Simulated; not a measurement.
# GaS2, PBE0: a self-consistent calculation at fixed positions

Program: an electronic-structure code (development build), plane waves with its own PAW datasets. The cell is a known structure type with other elements put in, then strained and with its atoms displaced. It was generated, and needn't be a real material.

## Input

Lengths are in Å, energies in eV and positions fractional. Keys for the starting density, mixing and convergence are left out.

```yaml
crystal:
  lattice:
    - [1.709538, 2.982093, 0.00789]
    - [-1.714051, 2.984698, -0.004331]
    - [0.020093, 0.003378, 5.654726]
  atoms:
    - { symbol: Ga, position: [0.96041, 0.027608, 0.006826] }
    - { symbol: S, position: [0.354551, 0.318022, 0.25584] }
    - { symbol: S, position: [0.687995, 0.699285, 0.744213] }
kpoints:
  mp_grid: { grid: [4, 4, 2], shift: [0, 0, 0] }
magnetization:
  spin_polarized: false
scf:
  occupations: { method: gaussian, width: 0.2175 }
hamiltonian:
  pseudopotentials: { kind: paw }
  xc: pbe0
basis:
  ecutwfc: 420
```

## Result

The hybrid ran on the mesh above. Its free energy and density were then corrected to a 6×6×3 mesh, by adding the change that a PBE run showed between the two meshes.

- Free energy: -5589.0986 eV per cell, -1863.0329 eV per atom (its zero depends on the PAW datasets)
- Valence electrons: 25
- k-points at the start of the run: 20
- Spin: not polarised

Electrons near each atom are the smooth valence density's integral over a sphere (radii in Å: Ga 1.40, S 1.32). The spheres may overlap, only waves up to 11 Å⁻¹ are summed, and the values aren't ionic charges.

| Atom | Electrons |
|---|---|
| Ga 1 | 12.17 |
| S 2 | 5.26 |
| S 3 | 5.20 |

Long-wave Fourier components of the smooth valence density, as its integral over the cell times exp(-iG·r), in electrons:

| h k l | d, Å | Re | Im |
|---|---|---|---|
| 0 0 1 | 5.655 | 11.0 | -0.49 |
| 1 1 0 | 2.983 | 5.82 | 1.32 |
| 0 1 0 | 2.971 | 6.98 | -1.47 |
| 1 0 0 | 2.967 | 6.16 | 2.58 |
| 0 0 2 | 2.827 | 4.15 | -0.76 |
| 1 1 1 | 2.640 | 11.5 | -0.28 |
| 1 1 -1 | 2.637 | 5.32 | 1.58 |
| 0 1 -1 | 2.636 | 12.1 | -1.30 |
| 1 0 1 | 2.635 | 4.79 | 2.21 |
| 0 1 1 | 2.624 | 4.49 | -1.61 |
| 1 0 -1 | 2.620 | 11.4 | 1.97 |
| 0 1 -2 | 2.054 | 7.69 | -0.64 |
| 1 0 2 | 2.054 | 7.90 | 1.06 |
| 1 1 2 | 2.053 | 8.09 | -0.30 |

This state isn't known to be the ground state.
